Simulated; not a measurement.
# Tl4V2O7, RPBE: a self-consistent calculation at fixed positions

Program: an electronic-structure code (development build), plane waves with its own PAW datasets. The cell matches entry 1546430 of the Crystallography Open Database, at 0.988 times its volume per atom.

## Input

Lengths are in Å, energies in eV and positions fractional. Keys for the starting density, mixing and convergence are left out.

```yaml
crystal:
  lattice:
    - [5.9156658, 0.0, 0.0]
    - [-2.9578329, 5.1231152, 0.0]
    - [0.0, 0.0, 7.70207973]
  atoms:
    - { symbol: Tl, position: [0.33333, 0.66667, 0.5837] }
    - { symbol: Tl, position: [0.66667, 0.33333, 0.4163] }
    - { symbol: Tl, position: [0.33333, 0.66667, 0.0826] }
    - { symbol: Tl, position: [0.66667, 0.33333, 0.9174] }
    - { symbol: V, position: [0.0, 0.0, 0.2677] }
    - { symbol: V, position: [0.0, 0.0, 0.7323] }
    - { symbol: O, position: [0.0, 0.0, 0.5] }
    - { symbol: O, position: [0.1568, 0.8432, 0.7991] }
    - { symbol: O, position: [0.1568, 0.3136, 0.7991] }
    - { symbol: O, position: [0.6864, 0.8432, 0.7991] }
    - { symbol: O, position: [0.8432, 0.1568, 0.2009] }
    - { symbol: O, position: [0.3136, 0.1568, 0.2009] }
    - { symbol: O, position: [0.8432, 0.6864, 0.2009] }
kpoints:
  mp_grid: { grid: [4, 4, 3], shift: [0.0, 0.0, 0.0] }
magnetization:
  spin_polarized: false
scf:
  occupations: { method: fermi_dirac }
  lower_state_search: "off"
hamiltonian:
  pseudopotentials: { kind: paw }
  xc: rpbe
basis:
  ecutwfc: 420
```

## Result

- Free energy: -55659.8137 eV per cell, -4281.5241 eV per atom (its zero depends on the PAW datasets)
- Energy extrapolated to zero smearing: -55659.8137 eV per cell
- Valence electrons: 120
- k-points at the start of the run: 9
- Spin: not polarised

Electrons near each atom are the smooth valence density's integral over a sphere (radii in Å: Tl 1.40, V 1.40, O 0.95). The spheres may overlap, only waves up to 11 Å⁻¹ are summed, and the values aren't ionic charges.

| Atom | Electrons |
|---|---|
| Tl 1 | 11.20 |
| Tl 2 | 11.20 |
| Tl 3 | 11.13 |
| Tl 4 | 11.13 |
| V 5 | 14.86 |
| V 6 | 14.86 |
| O 7 | 5.78 |
| O 8 | 5.70 |
| O 9 | 5.70 |
| O 10 | 5.70 |
| O 11 | 5.70 |
| O 12 | 5.70 |
| O 13 | 5.70 |

Long-wave Fourier components of the smooth valence density, as its integral over the cell times exp(-iG·r), in electrons:

| h k l | d, Å | Re | Im |
|---|---|---|---|
| 0 0 1 | 7.702 | 2.27 | 0.00 |
| 0 1 0 | 5.123 | 14.5 | 0.00 |
| 1 0 0 | 5.123 | 14.5 | 0.00 |
| 1 -1 0 | 5.123 | 14.5 | 0.00 |
| 0 1 1 | 4.266 | -12.7 | 0.00 |
| 0 1 -1 | 4.266 | 2.31 | 0.00 |
| 1 0 1 | 4.266 | 2.31 | 0.00 |
| 1 0 -1 | 4.266 | -12.7 | 0.00 |
| 1 -1 1 | 4.266 | -12.7 | 0.00 |
| 1 -1 -1 | 4.266 | 2.31 | 0.00 |
| 0 0 2 | 3.851 | -21.0 | 0.00 |
| 0 1 2 | 3.078 | -6.92 | 0.00 |
| 0 1 -2 | 3.078 | -41.6 | 0.00 |
| 1 0 2 | 3.078 | -41.6 | 0.00 |

This state isn't known to be the ground state.
